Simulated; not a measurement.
# Zn2GaTlTa4, a composed functional: a self-consistent calculation at fixed positions

Program: an electronic-structure code (development build), plane waves with its own PAW datasets. The cell is a known structure type with other elements put in, at an estimated volume. It was generated, and needn't be a real material.

## Input

Lengths are in Å, energies in eV and positions fractional. Keys for the starting density, mixing and convergence are left out.

```yaml
crystal:
  lattice:
    - [0.0, 5.428392, 0.0]
    - [5.428392, 0.0, 0.0]
    - [2.714196, 2.714196, -5.358596]
  atoms:
    - { symbol: Zn, position: [0.75, 0.25, 0.5] }
    - { symbol: Zn, position: [0.25, 0.75, 0.5] }
    - { symbol: Ga, position: [0.0, 0.0, 0.0] }
    - { symbol: Tl, position: [0.5, 0.5, 0.0] }
    - { symbol: Ta, position: [0.62745, 0.62745, 0.25288] }
    - { symbol: Ta, position: [0.37255, 0.88033, 0.74712] }
    - { symbol: Ta, position: [0.11967, 0.11967, 0.25288] }
    - { symbol: Ta, position: [0.88033, 0.37255, 0.74712] }
kpoints:
  mp_grid: { grid: [2, 2, 2], shift: [0, 0, 0] }
magnetization:
  spin_polarized: false
scf:
  occupations: { method: fermi_dirac, width: 0.0666 }
hamiltonian:
  pseudopotentials: { kind: paw }
  xc:
    exchange: pbe
    correlation: pbe
    exx: [{ coeff: 0.293, omega: 1.006 }, { coeff: 0.044 }]
basis:
  ecutwfc: 420
```

## Result

The hybrid ran on the mesh above. Its free energy and density were then corrected to a 4×4×4 mesh, by adding the change that a PBE run showed between the two meshes.

- Free energy: -61576.8794 eV per cell, -7697.1099 eV per atom (its zero depends on the PAW datasets)
- Valence electrons: 102
- k-points at the start of the run: 4
- Spin: not polarised

Electrons near each atom are the smooth valence density's integral over a sphere (radii in Å: Zn 1.40, Ga 1.40, Tl 1.40, Ta 1.40). The spheres may overlap, only waves up to 11 Å⁻¹ are summed, and the values aren't ionic charges.

| Atom | Electrons |
|---|---|
| Zn 1 | 12.29 |
| Zn 2 | 12.29 |
| Ga 3 | 13.15 |
| Tl 4 | 12.37 |
| Ta 5 | 11.43 |
| Ta 6 | 11.43 |
| Ta 7 | 11.43 |
| Ta 8 | 11.43 |

Long-wave Fourier components of the smooth valence density, as its integral over the cell times exp(-iG·r), in electrons:

| h k l | d, Å | Re | Im |
|---|---|---|---|
| 0 0 1 | 5.359 | -0.06 | 0.00 |
| 0 1 0 | 4.843 | 1.89 | 0.00 |
| 0 1 1 | 4.843 | 1.89 | 0.00 |
| 1 0 0 | 4.843 | 1.89 | 0.00 |
| 1 0 1 | 4.843 | 1.89 | 0.00 |
| 1 1 1 | 3.838 | -0.14 | 0.00 |
| 1 -1 0 | 3.838 | -0.14 | 0.00 |
| 1 1 0 | 3.120 | 33.7 | -27.0 |
| 1 1 2 | 3.120 | 33.7 | 27.0 |
| 1 -1 1 | 3.120 | 33.7 | -27.0 |
| 1 -1 -1 | 3.120 | 33.7 | 27.0 |
| 0 1 2 | 2.984 | 1.85 | 0.00 |
| 0 1 -1 | 2.984 | 1.85 | 0.00 |
| 1 0 2 | 2.984 | 1.85 | 0.00 |

This state isn't known to be the ground state.
